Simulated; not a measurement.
# Zr2S2Ge2Bi2O2Br2, r2SCAN: a self-consistent calculation at fixed positions

Program: an electronic-structure code (development build), plane waves with its own PAW datasets. The cell is a stack of two films. It was generated, and needn't be a real material.

## Input

Lengths are in Å, energies in eV and positions fractional. Keys for the starting density, mixing and convergence are left out.

```yaml
crystal:
  lattice:
    - [3.802866, 0.023847, 0.007151]
    - [-0.050893, -8.163463, -0.101387]
    - [0.016177, 0.107469, 8.591564]
  atoms:
    - { symbol: Zr, position: [0.322844, 0.390478, 0.105516] }
    - { symbol: Zr, position: [0.826609, 0.822831, 0.315735] }
    - { symbol: S, position: [0.383236, 0.724604, 0.101366] }
    - { symbol: S, position: [0.863771, 0.492067, 0.314944] }
    - { symbol: Ge, position: [0.331969, 0.107821, 0.299329] }
    - { symbol: Ge, position: [0.87033, 0.101848, 0.103615] }
    - { symbol: Bi, position: [0.917125, 0.060649, 0.599921] }
    - { symbol: Bi, position: [0.429392, 0.730197, 0.829636] }
    - { symbol: O, position: [0.930085, 0.899938, 0.830362] }
    - { symbol: O, position: [0.407995, 0.903699, 0.595292] }
    - { symbol: Br, position: [0.917997, 0.550065, 0.59932] }
    - { symbol: Br, position: [0.437177, 0.256374, 0.840415] }
kpoints:
  mp_grid: { grid: [5, 3, 2], shift: [0.0, 0.0, 0.0] }
magnetization:
  spin_polarized: false
scf:
  occupations: { method: fermi_dirac }
  lower_state_search: "off"
hamiltonian:
  pseudopotentials: { kind: paw }
  xc: r2scan
basis:
  ecutwfc: 500
```

## Result

- Free energy: -50354.3406 eV per cell, -4196.1950 eV per atom (its zero depends on the PAW datasets)
- Energy extrapolated to zero smearing: -50354.2761 eV per cell
- Valence electrons: 120
- k-points at the start of the run: 16
- Spin: not polarised

Electrons near each atom are the smooth valence density's integral over a sphere (radii in Å: Zr 1.40, S 1.32, Ge 1.40, Bi 1.40, O 0.95, Br 1.40). The spheres may overlap, only waves up to 11 Å⁻¹ are summed, and the values aren't ionic charges.

| Atom | Electrons |
|---|---|
| Zr 1 | 9.89 |
| Zr 2 | 9.81 |
| S 3 | 5.56 |
| S 4 | 5.37 |
| Ge 5 | 13.01 |
| Ge 6 | 12.88 |
| Bi 7 | 12.70 |
| Bi 8 | 12.75 |
| O 9 | 5.56 |
| O 10 | 5.58 |
| Br 11 | 6.11 |
| Br 12 | 6.18 |

Long-wave Fourier components of the smooth valence density, as its integral over the cell times exp(-iG·r), in electrons:

| h k l | d, Å | Re | Im |
|---|---|---|---|
| 0 0 1 | 8.589 | 4.60 | -8.10 |
| 0 1 0 | 8.161 | 25.2 | 2.46 |
| 0 1 -1 | 5.991 | 5.74 | -2.61 |
| 0 1 1 | 5.844 | -22.7 | -4.82 |
| 0 0 2 | 4.295 | -15.4 | -9.18 |
| 0 2 0 | 4.080 | 2.73 | -10.6 |
| 0 1 -2 | 3.840 | 10.4 | -1.45 |
| 1 0 0 | 3.803 | 1.77 | -0.83 |
| 0 1 2 | 3.762 | -18.4 | -9.16 |
| 0 2 -1 | 3.722 | -8.38 | 7.33 |
| 0 2 1 | 3.651 | -21.7 | -3.46 |
| 1 0 1 | 3.482 | -8.97 | -8.54 |
| 1 0 -1 | 3.473 | -7.47 | -2.63 |
| 1 -1 0 | 3.463 | 13.7 | 12.0 |

This state isn't known to be the ground state.
